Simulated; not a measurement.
# Lu3SiGa2Cd3, r2SCAN0: a self-consistent calculation at fixed positions

Program: an electronic-structure code (development build), plane waves with its own PAW datasets. The cell is a known structure type with other elements put in, at an estimated volume. It was generated, and needn't be a real material.

## Input

Lengths are in Å, energies in eV and positions fractional. Keys for the starting density, mixing and convergence are left out.

```yaml
crystal:
  lattice:
    - [3.584465, 6.208473, 0.0]
    - [-3.584465, 6.208473, 0.0]
    - [0.0, 0.0, 4.374955]
  atoms:
    - { symbol: Lu, position: [0.566, 0.434, 0.5] }
    - { symbol: Lu, position: [0.434, 0.0, 0.5] }
    - { symbol: Lu, position: [0.0, 0.566, 0.5] }
    - { symbol: Si, position: [0.0, 0.0, 0.5] }
    - { symbol: Ga, position: [0.3333, 0.3334, 0.0] }
    - { symbol: Ga, position: [0.6667, 0.6666, 0.0] }
    - { symbol: Cd, position: [0.249, 0.751, 0.0] }
    - { symbol: Cd, position: [0.751, 0.0, 0.0] }
    - { symbol: Cd, position: [0.0, 0.249, 0.0] }
kpoints:
  mp_grid: { grid: [2, 2, 3], shift: [0, 0, 0] }
magnetization:
  spin_polarized: false
scf:
  occupations: { method: fermi_dirac }
hamiltonian:
  pseudopotentials: { kind: paw }
  xc: r2scan0
basis:
  ecutwfc: 500
```

## Result

The hybrid ran on the mesh above. Its free energy and density were then corrected to a 3×3×4 mesh, by adding the change that an r2SCAN run showed between the two meshes.

- Free energy: -77241.8226 eV per cell, -8582.4247 eV per atom (its zero depends on the PAW datasets)
- Valence electrons: 165
- k-points at the start of the run: 6
- Spin: not polarised

Electrons near each atom are the smooth valence density's integral over a sphere (radii in Å: Lu 1.40, Si 1.40, Ga 1.40, Cd 1.40). The spheres may overlap, only waves up to 11 Å⁻¹ are summed, and the values aren't ionic charges.

| Atom | Electrons |
|---|---|
| Lu 1 | 22.76 |
| Lu 2 | 22.76 |
| Lu 3 | 22.76 |
| Si 4 | 3.23 |
| Ga 5 | 12.20 |
| Ga 6 | 12.20 |
| Cd 7 | 18.87 |
| Cd 8 | 18.86 |
| Cd 9 | 18.87 |

Long-wave Fourier components of the smooth valence density, as its integral over the cell times exp(-iG·r), in electrons:

| h k l | d, Å | Re | Im |
|---|---|---|---|
| 0 1 0 | 6.208 | -9.26 | 0.00 |
| 1 0 0 | 6.208 | -9.22 | 0.01 |
| 1 1 0 | 6.208 | -9.22 | 0.01 |
| 0 0 1 | 4.375 | 7.30 | 0.00 |
| 1 2 0 | 3.584 | -14.7 | 0.74 |
| 1 -1 0 | 3.584 | -14.7 | 0.74 |
| 2 1 0 | 3.584 | -14.7 | -0.76 |
| 0 1 1 | 3.576 | 19.1 | 0.00 |
| 0 1 -1 | 3.576 | 19.1 | 0.00 |
| 1 0 1 | 3.576 | 19.1 | 0.03 |
| 1 0 -1 | 3.576 | 19.1 | 0.03 |
| 1 1 1 | 3.576 | 19.1 | 0.03 |
| 1 1 -1 | 3.576 | 19.1 | 0.03 |
| 0 2 0 | 3.104 | 19.0 | 0.00 |

This state isn't known to be the ground state.
